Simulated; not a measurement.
# CoI2, PBE: a self-consistent calculation at fixed positions

Program: an electronic-structure code (development build), plane waves with its own PAW datasets. The cell is a known structure type with other elements put in, then strained and with its atoms displaced. It was generated, and needn't be a real material.

## Input

Lengths are in Å, energies in eV and positions fractional. Keys for the starting density, mixing and convergence are left out.

```yaml
crystal:
  lattice:
    - [3.922993, -0.061324, -0.07734]
    - [-2.014605, 3.592861, 0.056248]
    - [-0.126793, 0.033275, 6.899041]
  atoms:
    - { symbol: Co, position: [0.998848, 0.000567, 0.007287] }
    - { symbol: I, position: [0.356354, 0.657256, 0.258655] }
    - { symbol: I, position: [0.703843, 0.336694, 0.749837] }
kpoints:
  mp_grid: { grid: [5, 5, 3], shift: [0.5, 0.5, 0.0] }
magnetization:
  spin_polarized: false
scf:
  occupations: { method: fermi_dirac }
  lower_state_search: "off"
hamiltonian:
  pseudopotentials: { kind: paw }
  xc: pbe
basis:
  ecutwfc: 420
```

## Result

- Free energy: -20151.0568 eV per cell, -6717.0189 eV per atom (its zero depends on the PAW datasets)
- Energy extrapolated to zero smearing: -20150.9610 eV per cell
- Valence electrons: 51
- k-points at the start of the run: 38
- Spin: not polarised

Electrons near each atom are the smooth valence density's integral over a sphere (radii in Å: Co 1.39, I 1.40). The spheres may overlap, only waves up to 11 Å⁻¹ are summed, and the values aren't ionic charges.

| Atom | Electrons |
|---|---|
| Co 1 | 16.01 |
| I 2 | 15.00 |
| I 3 | 15.00 |

Long-wave Fourier components of the smooth valence density, as the integral over the cell of the density times exp(-iG·r), in electrons:

| h k l | d, Å | Re | Im |
|---|---|---|---|
| 0 0 1 | 6.895 | 15.0 | -0.70 |
| 0 1 0 | 3.561 | 1.25 | -0.28 |
| 1 -1 0 | 3.479 | 2.24 | 2.51 |
| 0 0 2 | 3.447 | -9.13 | -0.03 |
| 1 0 0 | 3.391 | 3.20 | 2.03 |
| 0 1 1 | 3.175 | 31.0 | -0.78 |
| 1 -1 -1 | 3.154 | -4.76 | 3.99 |
| 0 1 -1 | 3.152 | -4.62 | -0.26 |
| 1 0 -1 | 3.078 | 30.9 | -2.30 |
| 1 -1 1 | 3.059 | 30.1 | -4.61 |
| 1 0 1 | 3.009 | -4.72 | 3.33 |
| 1 -1 -2 | 2.497 | 20.4 | -0.25 |
| 0 1 2 | 2.488 | 19.4 | -1.36 |
| 0 1 -2 | 2.466 | 20.8 | 1.69 |

This state isn't known to be the ground state. Spin polarisation was switched off, and a magnetic state may lie much lower.
